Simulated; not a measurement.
# I6Os2, a composed functional: a self-consistent calculation at fixed positions

Program: an electronic-structure code (development build), plane waves with its own PAW datasets. The cell is a known structure type with other elements put in, then strained and with its atoms displaced. It was generated, and needn't be a real material.

## Input

Lengths are in Å, energies in eV and positions fractional. Keys for the starting density, mixing and convergence are left out.

```yaml
crystal:
  lattice:
    - [7.022851, -0.014716, 0.033807]
    - [-3.524169, 6.007486, -0.135773]
    - [0.030818, -0.125123, 6.361362]
  atoms:
    - { symbol: I, position: [0.304334, 0.997495, 0.250755] }
    - { symbol: I, position: [0.320538, 0.319125, 0.744468] }
    - { symbol: I, position: [0.998109, 0.324949, 0.250603] }
    - { symbol: I, position: [0.697381, 0.008035, 0.758321] }
    - { symbol: I, position: [0.686797, 0.674553, 0.2519] }
    - { symbol: I, position: [0.007006, 0.679905, 0.754989] }
    - { symbol: Os, position: [0.016042, 0.007831, 0.000239] }
    - { symbol: Os, position: [0.002397, 0.995839, 0.487373] }
kpoints:
  mp_grid: { grid: [3, 3, 3], shift: [0.5, 0.0, 0.0] }
magnetization:
  spin_polarized: false
scf:
  occupations: { method: fermi_dirac }
  lower_state_search: "off"
hamiltonian:
  pseudopotentials: { kind: paw }
  xc: { exchange: b88, correlation: pbe }
basis:
  ecutwfc: 420
```

## Result

- Free energy: -68053.7843 eV per cell, -8506.7230 eV per atom (its zero depends on the PAW datasets)
- Energy extrapolated to zero smearing: -68053.6782 eV per cell
- Valence electrons: 134
- k-points at the start of the run: 14
- Spin: not polarised

Electrons near each atom are the smooth valence density's integral over a sphere (radii in Å: I 1.40, Os 1.40). The spheres may overlap, only waves up to 11 Å⁻¹ are summed, and the values aren't ionic charges.

| Atom | Electrons |
|---|---|
| I 1 | 15.18 |
| I 2 | 15.11 |
| I 3 | 15.09 |
| I 4 | 15.11 |
| I 5 | 15.11 |
| I 6 | 15.09 |
| Os 7 | 14.74 |
| Os 8 | 14.74 |

Long-wave Fourier components of the smooth valence density, as its integral over the cell times exp(-iG·r), in electrons:

| h k l | d, Å | Re | Im |
|---|---|---|---|
| 0 0 1 | 6.357 | 0.47 | -1.14 |
| 1 -1 0 | 6.071 | 32.5 | -2.62 |
| 1 0 0 | 6.050 | 35.0 | -1.71 |
| 0 1 0 | 5.997 | 30.8 | -0.88 |
| 1 -1 1 | 4.454 | -3.11 | -1.10 |
| 0 1 -1 | 4.451 | -0.14 | -0.09 |
| 1 0 -1 | 4.408 | 0.48 | 1.33 |
| 1 0 1 | 4.357 | 0.29 | -1.50 |
| 1 -1 -1 | 4.330 | 1.15 | 1.43 |
| 0 1 1 | 4.279 | 1.62 | -0.42 |
| 2 -1 0 | 3.511 | -16.3 | -1.58 |
| 1 -2 0 | 3.480 | -12.0 | -0.52 |
| 1 1 0 | 3.468 | -10.0 | -0.94 |
| 0 0 2 | 3.179 | -44.5 | 2.99 |

This state isn't known to be the ground state.
